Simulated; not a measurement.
# PN6B3Eu4, a composed functional: a self-consistent calculation at fixed positions

Program: an electronic-structure code (development build), plane waves with its own PAW datasets. The cell is a known structure type with other elements put in, at an estimated volume. It was generated, and needn't be a real material.

## Input

Lengths are in Å, energies in eV and positions fractional. Keys for the starting density, mixing and convergence are left out.

```yaml
crystal:
  lattice:
    - [-3.732331, 3.732331, 3.732331]
    - [3.732331, -3.732331, 3.732331]
    - [3.732331, 3.732331, -3.732331]
  atoms:
    - { symbol: P, position: [0.0, 0.0, 0.0] }
    - { symbol: "N", position: [0.0, 0.316, 0.316] }
    - { symbol: "N", position: [0.316, 0.0, 0.316] }
    - { symbol: "N", position: [0.0, 0.684, 0.684] }
    - { symbol: "N", position: [0.684, 0.0, 0.684] }
    - { symbol: "N", position: [0.316, 0.316, 0.0] }
    - { symbol: "N", position: [0.684, 0.684, 0.0] }
    - { symbol: B, position: [0.0, 0.5, 0.5] }
    - { symbol: B, position: [0.5, 0.0, 0.5] }
    - { symbol: B, position: [0.5, 0.5, 0.0] }
    - { symbol: Eu, position: [0.5, 0.5, 0.5] }
    - { symbol: Eu, position: [0.5, 0.0, 0.0] }
    - { symbol: Eu, position: [0.0, 0.0, 0.5] }
    - { symbol: Eu, position: [0.0, 0.5, 0.0] }
kpoints:
  mp_grid: { grid: [4, 4, 4], shift: [0.5, 0.5, 0.5] }
magnetization:
  spin_polarized: false
scf:
  occupations: { method: cold, width: 0.0152 }
  lower_state_search: "off"
hamiltonian:
  pseudopotentials: { kind: paw }
  xc:
    exchange: { pbe: { weight: 1.0, kappa: 0.635, mu: 0.1356 } }
    correlation: pbe
basis:
  ecutwfc: 420
```

## Result

- Free energy: -38104.3418 eV per cell, -2721.7387 eV per atom (its zero depends on the PAW datasets)
- Energy extrapolated to zero smearing: -38104.3424 eV per cell
- Valence electrons: 112
- k-points at the start of the run: 6
- Spin: not polarised

Electrons near each atom are the smooth valence density's integral over a sphere (radii in Å: P 1.39, N 1.02, B 1.15, Eu 1.40). The spheres may overlap, only waves up to 11 Å⁻¹ are summed, and the values aren't ionic charges.

| Atom | Electrons |
|---|---|
| P 1 | 4.12 |
| N 2 | 4.99 |
| N 3 | 4.99 |
| N 4 | 4.99 |
| N 5 | 4.99 |
| N 6 | 4.99 |
| N 7 | 4.99 |
| B 8 | 4.15 |
| B 9 | 4.15 |
| B 10 | 4.15 |
| Eu 11 | 14.75 |
| Eu 12 | 14.75 |
| Eu 13 | 14.75 |
| Eu 14 | 14.75 |

Long-wave Fourier components of the smooth valence density, as its integral over the cell times exp(-iG·r), in electrons:

| h k l | d, Å | Re | Im |
|---|---|---|---|
| 1 0 0 | 5.278 | 3.05 | 0.00 |
| 0 0 1 | 5.278 | 3.05 | 0.00 |
| 0 1 0 | 5.278 | 3.05 | 0.00 |
| 0 1 -1 | 5.278 | 3.05 | 0.00 |
| 1 0 -1 | 5.278 | 3.05 | 0.00 |
| 1 -1 0 | 5.278 | 3.05 | 0.00 |
| 1 1 -1 | 3.732 | -27.7 | 0.00 |
| 1 -1 1 | 3.732 | -27.7 | 0.00 |
| 1 -1 -1 | 3.732 | -27.7 | 0.00 |
| 0 1 -2 | 3.047 | -10.0 | 0.00 |
| 0 2 -1 | 3.047 | -10.0 | 0.00 |
| 1 0 1 | 3.047 | -10.0 | 0.00 |
| 1 1 0 | 3.047 | -10.0 | 0.00 |
| 1 1 -2 | 3.047 | -10.0 | 0.00 |

This state isn't known to be the ground state.
